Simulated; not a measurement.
# Mg6Sb4, r2SCAN: a self-consistent calculation at fixed positions

Program: an electronic-structure code (development build), plane waves with its own PAW datasets. The cell is a known structure type with other elements put in, at an estimated volume, with no exact symmetry. It was generated, and needn't be a real material.

## Input

Lengths are in Å, energies in eV and positions fractional. Keys for the starting density, mixing and convergence are left out.

```yaml
crystal:
  lattice:
    - [6.55923158, 3.76073517, -0.0233746]
    - [-2.22233009, 3.82295008, 0.0010294]
    - [-0.01929161, -0.00925867, 6.9366268]
  atoms:
    - { symbol: Mg, position: [0.162663, 0.464554, 0.627694] }
    - { symbol: Mg, position: [0.664886, 0.003587, 0.631443] }
    - { symbol: Mg, position: [0.332173, 0.987232, 0.351992] }
    - { symbol: Mg, position: [0.836571, 0.520317, 0.367079] }
    - { symbol: Sb, position: [0.183469, 0.486433, 0.236956] }
    - { symbol: Sb, position: [0.656444, 0.975259, 0.236085] }
    - { symbol: Sb, position: [0.343323, 0.996365, 0.764622] }
    - { symbol: Sb, position: [0.840501, 0.489696, 0.769835] }
    - { symbol: Mg, position: [0.00149, 0.000852, 0.994327] }
    - { symbol: Mg, position: [0.496361, 0.488466, 0.987219] }
kpoints:
  mp_grid: { grid: [3, 4, 3], shift: [0.5, 0.0, 0.5] }
magnetization:
  spin_polarized: false
scf:
  occupations: { method: fermi_dirac }
hamiltonian:
  pseudopotentials: { kind: paw }
  xc: r2scan
basis:
  ecutwfc: 500
```

## Result

- Free energy: -37558.7445 eV per cell, -3755.8744 eV per atom (its zero depends on the PAW datasets)
- Energy extrapolated to zero smearing: -37558.7441 eV per cell
- Valence electrons: 120
- k-points at the start of the run: 19
- Spin: not polarised

Electrons near each atom are the smooth valence density's integral over a sphere (radii in Å: Mg 1.40, Sb 1.40). The spheres may overlap, only waves up to 11 Å⁻¹ are summed, and the values aren't ionic charges.

| Atom | Electrons |
|---|---|
| Mg 1 | 9.10 |
| Mg 2 | 9.11 |
| Mg 3 | 9.20 |
| Mg 4 | 9.05 |
| Sb 5 | 13.47 |
| Sb 6 | 13.44 |
| Sb 7 | 13.43 |
| Sb 8 | 13.43 |
| Mg 9 | 8.73 |
| Mg 10 | 8.79 |

Long-wave Fourier components of the smooth valence density, as its integral over the cell times exp(-iG·r), in electrons:

| h k l | d, Å | Re | Im |
|---|---|---|---|
| 1 0 0 | 7.561 | -1.93 | -1.35 |
| 0 0 1 | 6.936 | -0.79 | 0.17 |
| 1 0 -1 | 5.127 | 1.22 | -1.68 |
| 1 0 1 | 5.096 | -2.30 | 1.02 |
| 0 1 0 | 4.422 | 0.19 | -0.61 |
| 1 -1 0 | 3.827 | -19.2 | 2.47 |
| 1 1 0 | 3.807 | -25.3 | -1.33 |
| 2 0 0 | 3.780 | -19.3 | 1.79 |
| 0 1 1 | 3.729 | 4.11 | -0.74 |
| 0 1 -1 | 3.728 | -3.54 | 0.10 |
| 0 0 2 | 3.468 | -28.3 | 2.38 |
| 1 -1 -1 | 3.356 | 7.27 | 0.74 |
| 1 -1 1 | 3.346 | 36.0 | -3.74 |
| 1 1 -1 | 3.341 | 9.53 | -1.88 |

This state isn't known to be the ground state.
